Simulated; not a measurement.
# EuMo2Ni2, PBE with spin-orbit coupling: a self-consistent calculation at fixed positions

Program: an electronic-structure code (development build), plane waves with its own PAW datasets. The cell is a known structure type with other elements put in, at an estimated volume. It was generated, and needn't be a real material.

## Input

Lengths are in Å, energies in eV and positions fractional. Keys for the starting density, mixing and convergence are left out.

```yaml
crystal:
  lattice:
    - [0.0, 0.0, 3.66226571]
    - [4.07110356, -2.62001764, 1.83113286]
    - [4.07110356, 2.62001764, -1.83113286]
  atoms:
    - { symbol: Eu, position: [0.0, 0.0, 0.0], spin: 7, spin_axis: [0.78653, 0.50618, -0.35377] }
    - { symbol: Mo, position: [0.5, 0.7, 0.7], spin: 2, spin_axis: [0.78653, 0.50618, -0.35377] }
    - { symbol: Mo, position: [0.5, 0.3, 0.3], spin: 2, spin_axis: [0.78653, 0.50618, -0.35377] }
    - { symbol: Ni, position: [0.8, 0.7, 0.3], spin: 2, spin_axis: [0.78653, 0.50618, -0.35377] }
    - { symbol: Ni, position: [0.2, 0.3, 0.7], spin: 2, spin_axis: [0.78653, 0.50618, -0.35377] }
kpoints:
  mp_grid: { grid: [6, 4, 4], shift: [0.0, 0.0, 0.0] }
magnetization:
  noncollinear: true
  spin_orbit: true
scf:
  occupations: { method: fermi_dirac, width: 0.1355 }
hamiltonian:
  pseudopotentials: { kind: paw_fr }
  xc: pbe
basis:
  ecutwfc: 420
```

## Result

- Free energy: -30366.2930 eV per cell, -6073.2586 eV per atom (its zero depends on the PAW datasets)
- Energy extrapolated to zero smearing: -30366.0436 eV per cell
- Valence electrons: 81
- k-points at the start of the run: 52
- Spin: spinor wavefunctions
- Total spin moment of the cell: about (6.0, -0.1, 0.0) μB

Electrons near each atom are the smooth valence density's integral over a sphere (radii in Å: Eu 1.40, Mo 1.40, Ni 1.38). The spheres may overlap, only waves up to 11 Å⁻¹ are summed, and the values aren't ionic charges. The spin moments are the program's own, under a smooth weight round each atom that overlaps its neighbours', so an atom can show some of a neighbour's spin and they needn't add up to the total.

| Atom | Electrons | Spin moment (x, y, z), μB |
|---|---|---|
| Eu 1 | 15.44 | 5.96, -0.06, 0.01 |
| Mo 2 | 12.47 | -0.08, 0.00, 0.00 |
| Mo 3 | 12.47 | -0.08, 0.00, 0.00 |
| Ni 4 | 18.30 | -0.04, 0.00, 0.00 |
| Ni 5 | 18.30 | -0.04, 0.00, 0.00 |

Long-wave Fourier components of the smooth valence density, as its integral over the cell times exp(-iG·r), in electrons:

| h k l | d, Å | Re | Im |
|---|---|---|---|
| 0 0 1 | 4.406 | -3.40 | 0.00 |
| 0 1 0 | 4.406 | -3.40 | 0.00 |
| 0 1 1 | 4.071 | 26.8 | 0.00 |
| 1 0 -1 | 3.340 | -12.7 | 0.00 |
| 1 1 0 | 3.340 | -12.7 | 0.00 |
| 1 1 -1 | 3.002 | 2.71 | 0.00 |
| 1 0 0 | 3.002 | 2.71 | 0.00 |
| 0 1 -1 | 2.620 | 0.93 | 0.00 |
| 1 0 -2 | 2.416 | 24.5 | 0.00 |
| 1 2 0 | 2.416 | 24.5 | 0.00 |
| 1 1 1 | 2.416 | 24.5 | 0.00 |
| 1 -1 -1 | 2.416 | 24.5 | 0.00 |
| 0 1 2 | 2.410 | 9.71 | 0.00 |
| 0 2 1 | 2.410 | 9.71 | 0.00 |

This state isn't known to be the ground state.
